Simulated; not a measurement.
# Be3F6, PBE: a self-consistent calculation at fixed positions

Program: an electronic-structure code (development build), plane waves with its own PAW datasets. The cell is disordered. It was generated, and needn't be a real material.

## Input

Lengths are in Å, energies in eV and positions fractional. Keys for the starting density, mixing and convergence are left out.

```yaml
crystal:
  lattice:
    - [5.790051, -0.055193, -1.038716]
    - [-0.344184, 4.994803, 0.669219]
    - [1.002003, -0.114674, 3.69006]
  atoms:
    - { symbol: Be, position: [0.973636, 0.849786, 0.049327] }
    - { symbol: Be, position: [0.696773, 0.032072, 0.57092] }
    - { symbol: Be, position: [0.284287, 0.746891, 0.516315] }
    - { symbol: F, position: [0.813705, 0.329352, 0.042759] }
    - { symbol: F, position: [0.441939, 0.342213, 0.372147] }
    - { symbol: F, position: [0.833871, 0.507254, 0.518146] }
    - { symbol: F, position: [0.100374, 0.176592, 0.440692] }
    - { symbol: F, position: [0.527898, 0.485711, 0.847004] }
    - { symbol: F, position: [0.364425, 0.072559, 0.976432] }
kpoints:
  mp_grid: { grid: [3, 4, 5], shift: [0.0, 0.0, 0.5] }
magnetization:
  spin_polarized: false
scf:
  occupations: { method: fermi_dirac, width: 0.0394 }
  lower_state_search: "off"
hamiltonian:
  pseudopotentials: { kind: paw }
  xc: pbe
basis:
  ecutwfc: 420
```

## Result

- Free energy: -5112.0329 eV per cell, -568.0037 eV per atom (its zero depends on the PAW datasets)
- Energy extrapolated to zero smearing: -5112.0242 eV per cell
- Valence electrons: 48
- k-points at the start of the run: 31
- Spin: not polarised

Electrons near each atom are the smooth valence density's integral over a sphere (radii in Å: Be 1.31, F 0.96). The spheres may overlap, only waves up to 11 Å⁻¹ are summed, and the values aren't ionic charges.

| Atom | Electrons |
|---|---|
| Be 1 | 0.91 |
| Be 2 | 0.88 |
| Be 3 | 0.84 |
| F 4 | 6.53 |
| F 5 | 6.50 |
| F 6 | 6.51 |
| F 7 | 6.52 |
| F 8 | 6.48 |
| F 9 | 6.51 |

Long-wave Fourier components of the smooth valence density, as its integral over the cell times exp(-iG·r), in electrons:

| h k l | d, Å | Re | Im |
|---|---|---|---|
| 1 0 0 | 5.826 | -5.18 | 1.89 |
| 0 1 0 | 5.006 | -9.31 | -18.5 |
| 1 -1 0 | 4.016 | 5.39 | -14.0 |
| 0 0 1 | 3.795 | -1.07 | -1.45 |
| 1 1 0 | 3.610 | 1.80 | -11.7 |
| 1 0 1 | 3.330 | -9.77 | -2.35 |
| 0 1 1 | 3.164 | -1.29 | -2.18 |
| 1 0 -1 | 3.048 | -5.61 | 4.33 |
| 2 0 0 | 2.913 | 3.45 | 10.5 |
| 0 1 -1 | 2.901 | 9.73 | 2.39 |
| 1 1 1 | 2.795 | 5.99 | 1.18 |
| 1 -1 -1 | 2.766 | -8.72 | -2.15 |
| 1 -1 1 | 2.751 | -7.24 | -1.70 |
| 2 -1 0 | 2.644 | -5.94 | -2.28 |

This state isn't known to be the ground state.
